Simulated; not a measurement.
# H2Al2Dy, PBE: a self-consistent calculation at fixed positions

Program: an electronic-structure code (development build), plane waves with its own PAW datasets. The cell is a known structure type with other elements put in, then strained and with its atoms displaced. It was generated, and needn't be a real material.

## Input

Lengths are in Å, energies in eV and positions fractional. Keys for the starting density, mixing and convergence are left out.

```yaml
crystal:
  lattice:
    - [2.153193, 3.974694, 0.040276]
    - [-2.22333, 4.015188, -0.039301]
    - [0.083025, 0.000588, 4.632482]
  atoms:
    - { symbol: H, position: [0.368219, 0.322638, 0.086543] }
    - { symbol: H, position: [0.666541, 0.678088, 0.884618] }
    - { symbol: Al, position: [0.349792, 0.310826, 0.42122] }
    - { symbol: Al, position: [0.636282, 0.652247, 0.574309] }
    - { symbol: Dy, position: [0.023278, 0.984383, 0.029519] }
kpoints:
  mp_grid: { grid: [5, 5, 4], shift: [0.5, 0.5, 0.0] }
magnetization:
  spin_polarized: false
scf:
  occupations: { method: fermi_dirac, width: 0.0604 }
  lower_state_search: "off"
hamiltonian:
  pseudopotentials: { kind: paw }
  xc: pbe
basis:
  ecutwfc: 420
```

## Result

- Free energy: -11708.9729 eV per cell, -2341.7946 eV per atom (its zero depends on the PAW datasets)
- Energy extrapolated to zero smearing: -11708.7656 eV per cell
- Valence electrons: 28
- k-points at the start of the run: 51
- Spin: not polarised

Electrons near each atom are the smooth valence density's integral over a sphere (radii in Å: H 0.66, Al 1.40, Dy 1.40). The spheres may overlap, only waves up to 11 Å⁻¹ are summed, and the values aren't ionic charges.

| Atom | Electrons |
|---|---|
| H 1 | 0.71 |
| H 2 | 0.74 |
| Al 3 | 2.30 |
| Al 4 | 2.36 |
| Dy 5 | 17.83 |

Long-wave Fourier components of the smooth valence density, as its integral over the cell times exp(-iG·r), in electrons:

| h k l | d, Å | Re | Im |
|---|---|---|---|
| 0 0 1 | 4.630 | 14.2 | -2.89 |
| 1 1 0 | 3.994 | 13.3 | -0.80 |
| 0 1 0 | 3.866 | 12.9 | 1.34 |
| 1 0 0 | 3.808 | 12.2 | -2.09 |
| 1 1 1 | 3.026 | 13.4 | -2.82 |
| 1 1 -1 | 3.023 | 11.3 | 1.99 |
| 0 1 -1 | 3.015 | 13.4 | 3.65 |
| 1 0 1 | 2.988 | 10.8 | -4.10 |
| 0 1 1 | 2.923 | 11.1 | -1.20 |
| 1 0 -1 | 2.896 | 13.1 | 0.53 |
| 0 0 2 | 2.315 | 9.99 | -3.64 |
| 1 2 0 | 2.293 | 11.3 | 0.36 |
| 2 1 0 | 2.256 | 10.9 | -2.20 |
| 1 -1 0 | 2.187 | 10.3 | -2.44 |

This state isn't known to be the ground state.
